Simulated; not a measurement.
# La3Br3Ga, PBE: a self-consistent calculation at fixed positions

Program: an electronic-structure code (development build), plane waves with its own PAW datasets. The cell matches entry 1532436 of the Crystallography Open Database, at 1.040 times its volume per atom.

## Input

Lengths are in Å, energies in eV and positions fractional. Keys for the starting density, mixing and convergence are left out.

```yaml
crystal:
  lattice:
    - [6.155135, 0.0, 0.0]
    - [0.0, 6.155135, 0.0]
    - [0.0, 0.0, 6.155135]
  atoms:
    - { symbol: La, position: [0.5, 0.5, 0.0] }
    - { symbol: La, position: [0.0, 0.5, 0.5] }
    - { symbol: La, position: [0.5, 0.0, 0.5] }
    - { symbol: Br, position: [0.5, 0.0, 0.0] }
    - { symbol: Br, position: [0.0, 0.5, 0.0] }
    - { symbol: Br, position: [0.0, 0.0, 0.5] }
    - { symbol: Ga, position: [0.5, 0.5, 0.5] }
kpoints:
  mp_grid: { grid: [3, 3, 3], shift: [0.5, 0.5, 0.5] }
magnetization:
  spin_polarized: false
scf:
  occupations: { method: fermi_dirac }
  lower_state_search: "off"
hamiltonian:
  pseudopotentials: { kind: paw }
  xc: pbe
basis:
  ecutwfc: 420
```

## Result

- Free energy: -30892.6618 eV per cell, -4413.2374 eV per atom (its zero depends on the PAW datasets)
- Energy extrapolated to zero smearing: -30892.5861 eV per cell
- Valence electrons: 67
- k-points at the start of the run: 4
- Spin: not polarised

Electrons near each atom are the smooth valence density's integral over a sphere (radii in Å: La 1.40, Br 1.40, Ga 1.40). The spheres may overlap, only waves up to 11 Å⁻¹ are summed, and the values aren't ionic charges.

| Atom | Electrons |
|---|---|
| La 1 | 8.20 |
| La 2 | 8.20 |
| La 3 | 8.20 |
| Br 4 | 6.16 |
| Br 5 | 6.16 |
| Br 6 | 6.16 |
| Ga 7 | 12.10 |

Long-wave Fourier components of the smooth valence density, as its integral over the cell times exp(-iG·r), in electrons:

| h k l | d, Å | Re | Im |
|---|---|---|---|
| 0 0 1 | 6.155 | -14.6 | 0.00 |
| 0 1 0 | 6.155 | -14.6 | 0.00 |
| 1 0 0 | 6.155 | -14.6 | 0.00 |
| 0 1 1 | 4.352 | -0.03 | 0.00 |
| 0 1 -1 | 4.352 | -0.03 | 0.00 |
| 1 0 1 | 4.352 | -0.03 | 0.00 |
| 1 0 -1 | 4.352 | -0.03 | 0.00 |
| 1 1 0 | 4.352 | -0.03 | 0.00 |
| 1 -1 0 | 4.352 | -0.03 | 0.00 |
| 1 1 1 | 3.554 | -5.71 | 0.00 |
| 1 1 -1 | 3.554 | -5.71 | 0.00 |
| 1 -1 1 | 3.554 | -5.71 | 0.00 |
| 1 -1 -1 | 3.554 | -5.71 | 0.00 |
| 0 0 2 | 3.078 | 30.6 | 0.00 |

This state isn't known to be the ground state.
